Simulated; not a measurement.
# Ir6Hf2B8, PBE: a self-consistent calculation at fixed positions

Program: an electronic-structure code (development build), plane waves with its own PAW datasets. The cell is strained, with displaced atoms. It was generated, and needn't be a real material.

## Input

Lengths are in Å, energies in eV and positions fractional. Keys for the starting density, mixing and convergence are left out.

```yaml
crystal:
  lattice:
    - [7.822061, -0.02012, 0.147118]
    - [-3.928455, 6.667037, -0.056458]
    - [0.067965, 0.009123, 3.640909]
  atoms:
    - { symbol: Ir, position: [0.064451, 0.321834, 0.23013] }
    - { symbol: Ir, position: [0.743812, 0.066323, 0.758492] }
    - { symbol: Ir, position: [0.661271, 0.729345, 0.246144] }
    - { symbol: Ir, position: [0.961384, 0.681318, 0.721986] }
    - { symbol: Ir, position: [0.239797, 0.923188, 0.26094] }
    - { symbol: Ir, position: [0.314241, 0.247602, 0.737251] }
    - { symbol: Hf, position: [0.33264, 0.656277, 0.764484] }
    - { symbol: Hf, position: [0.659409, 0.331333, 0.258493] }
    - { symbol: B, position: [0.001846, 0.007843, 0.995918] }
    - { symbol: B, position: [0.981399, 0.999899, 0.488637] }
    - { symbol: B, position: [0.41593, 0.453238, 0.204392] }
    - { symbol: B, position: [0.95535, 0.392149, 0.71491] }
    - { symbol: B, position: [0.533545, 0.926711, 0.265755] }
    - { symbol: B, position: [0.612861, 0.574133, 0.768408] }
    - { symbol: B, position: [0.01874, 0.585823, 0.25787] }
    - { symbol: B, position: [0.448174, 0.059164, 0.699954] }
kpoints:
  mp_grid: { grid: [3, 3, 5], shift: [0.5, 0.5, 0.5] }
magnetization:
  spin_polarized: false
scf:
  occupations: { method: fermi_dirac }
  lower_state_search: "off"
hamiltonian:
  pseudopotentials: { kind: paw }
  xc: pbe
basis:
  ecutwfc: 420
```

## Result

- Free energy: -104307.3632 eV per cell, -6519.2102 eV per atom (its zero depends on the PAW datasets)
- Energy extrapolated to zero smearing: -104307.2737 eV per cell
- Valence electrons: 178
- k-points at the start of the run: 23
- Spin: not polarised

Electrons near each atom are the smooth valence density's integral over a sphere (radii in Å: Ir 1.40, Hf 1.40, B 1.15). The spheres may overlap, only waves up to 11 Å⁻¹ are summed, and the values aren't ionic charges.

| Atom | Electrons |
|---|---|
| Ir 1 | 16.24 |
| Ir 2 | 16.14 |
| Ir 3 | 16.43 |
| Ir 4 | 16.35 |
| Ir 5 | 16.19 |
| Ir 6 | 16.16 |
| Hf 7 | 23.98 |
| Hf 8 | 23.96 |
| B 9 | 2.93 |
| B 10 | 2.93 |
| B 11 | 3.12 |
| B 12 | 3.07 |
| B 13 | 2.89 |
| B 14 | 3.05 |
| B 15 | 3.24 |
| B 16 | 2.94 |

Long-wave Fourier components of the smooth valence density, as its integral over the cell times exp(-iG·r), in electrons:

| h k l | d, Å | Re | Im |
|---|---|---|---|
| 1 -1 0 | 6.757 | -9.06 | 0.69 |
| 1 0 0 | 6.726 | -8.41 | -3.26 |
| 0 1 0 | 6.657 | -11.2 | 0.13 |
| 2 -1 0 | 3.909 | 3.26 | -2.93 |
| 1 -2 0 | 3.868 | 9.32 | -1.14 |
| 1 1 0 | 3.851 | 12.7 | 0.90 |
| 0 0 1 | 3.639 | -1.19 | -0.34 |
| 2 -2 0 | 3.379 | -33.6 | 3.82 |
| 2 0 0 | 3.363 | -24.4 | -6.94 |
| 0 2 0 | 3.328 | -29.9 | -3.56 |
| 1 0 1 | 3.248 | 19.3 | 0.53 |
| 1 -1 1 | 3.244 | -19.6 | 5.95 |
| 0 1 1 | 3.200 | -18.8 | 1.05 |
| 0 1 -1 | 3.186 | 16.4 | -0.98 |

This state isn't known to be the ground state.
